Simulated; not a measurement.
# Li3GaF6, a composed functional: a self-consistent calculation at fixed positions

Program: an electronic-structure code (development build), plane waves with its own PAW datasets. The cell is a known structure type with other elements put in, at an estimated volume. It was generated, and needn't be a real material.

## Input

Lengths are in Å, energies in eV and positions fractional. Keys for the starting density, mixing and convergence are left out.

```yaml
crystal:
  lattice:
    - [0.0, 3.839945, 3.839945]
    - [3.839945, 0.0, 3.839945]
    - [3.839945, 3.839945, 0.0]
  atoms:
    - { symbol: Li, position: [0.75, 0.75, 0.75] }
    - { symbol: Li, position: [0.25, 0.25, 0.25] }
    - { symbol: Li, position: [0.0, 0.0, 0.0] }
    - { symbol: Ga, position: [0.5, 0.5, 0.5] }
    - { symbol: F, position: [0.2965, 0.7035, 0.7035] }
    - { symbol: F, position: [0.7035, 0.2965, 0.7035] }
    - { symbol: F, position: [0.7035, 0.2965, 0.2965] }
    - { symbol: F, position: [0.2965, 0.7035, 0.2965] }
    - { symbol: F, position: [0.7035, 0.7035, 0.2965] }
    - { symbol: F, position: [0.2965, 0.2965, 0.7035] }
kpoints:
  mp_grid: { grid: [4, 4, 4], shift: [0.0, 0.0, 0.0] }
magnetization:
  spin_polarized: false
scf:
  occupations: { method: gaussian, width: 0.0148 }
  lower_state_search: "off"
hamiltonian:
  pseudopotentials: { kind: paw }
  xc: { exchange: r2scan, correlation: pbe }
total_charge: -2
basis:
  ecutwfc: 500
```

## Result

- Free energy: -9247.3846 eV per cell, -924.7385 eV per atom (its zero depends on the PAW datasets)
- Energy extrapolated to zero smearing: -9247.3844 eV per cell
- Valence electrons: 66
- k-points at the start of the run: 8
- Spin: not polarised

Electrons near each atom are the smooth valence density's integral over a sphere (radii in Å: Li 1.40, Ga 1.40, F 0.96). The spheres may overlap, only waves up to 11 Å⁻¹ are summed, and the values aren't ionic charges.

| Atom | Electrons |
|---|---|
| Li 1 | 2.46 |
| Li 2 | 2.46 |
| Li 3 | 2.66 |
| Ga 4 | 21.40 |
| F 5 | 7.05 |
| F 6 | 7.05 |
| F 7 | 7.05 |
| F 8 | 7.05 |
| F 9 | 7.05 |
| F 10 | 7.05 |

Long-wave Fourier components of the smooth valence density, as its integral over the cell times exp(-iG·r), in electrons:

| h k l | d, Å | Re | Im |
|---|---|---|---|
| 0 0 1 | 4.434 | -19.3 | 0.00 |
| 0 1 0 | 4.434 | -19.3 | 0.00 |
| 1 0 0 | 4.434 | -19.3 | 0.00 |
| 1 1 1 | 4.434 | -19.3 | 0.00 |
| 0 1 1 | 3.840 | 22.2 | 0.00 |
| 1 0 1 | 3.840 | 22.2 | 0.00 |
| 1 1 0 | 3.840 | 22.2 | 0.00 |
| 0 1 -1 | 2.715 | 6.62 | 0.00 |
| 1 0 -1 | 2.715 | 6.62 | 0.00 |
| 1 1 2 | 2.715 | 6.62 | 0.00 |
| 1 2 1 | 2.715 | 6.62 | 0.00 |
| 1 -1 0 | 2.715 | 6.62 | 0.00 |
| 2 1 1 | 2.715 | 6.62 | 0.00 |
| 0 1 2 | 2.316 | -4.45 | 0.00 |

This state isn't known to be the ground state.
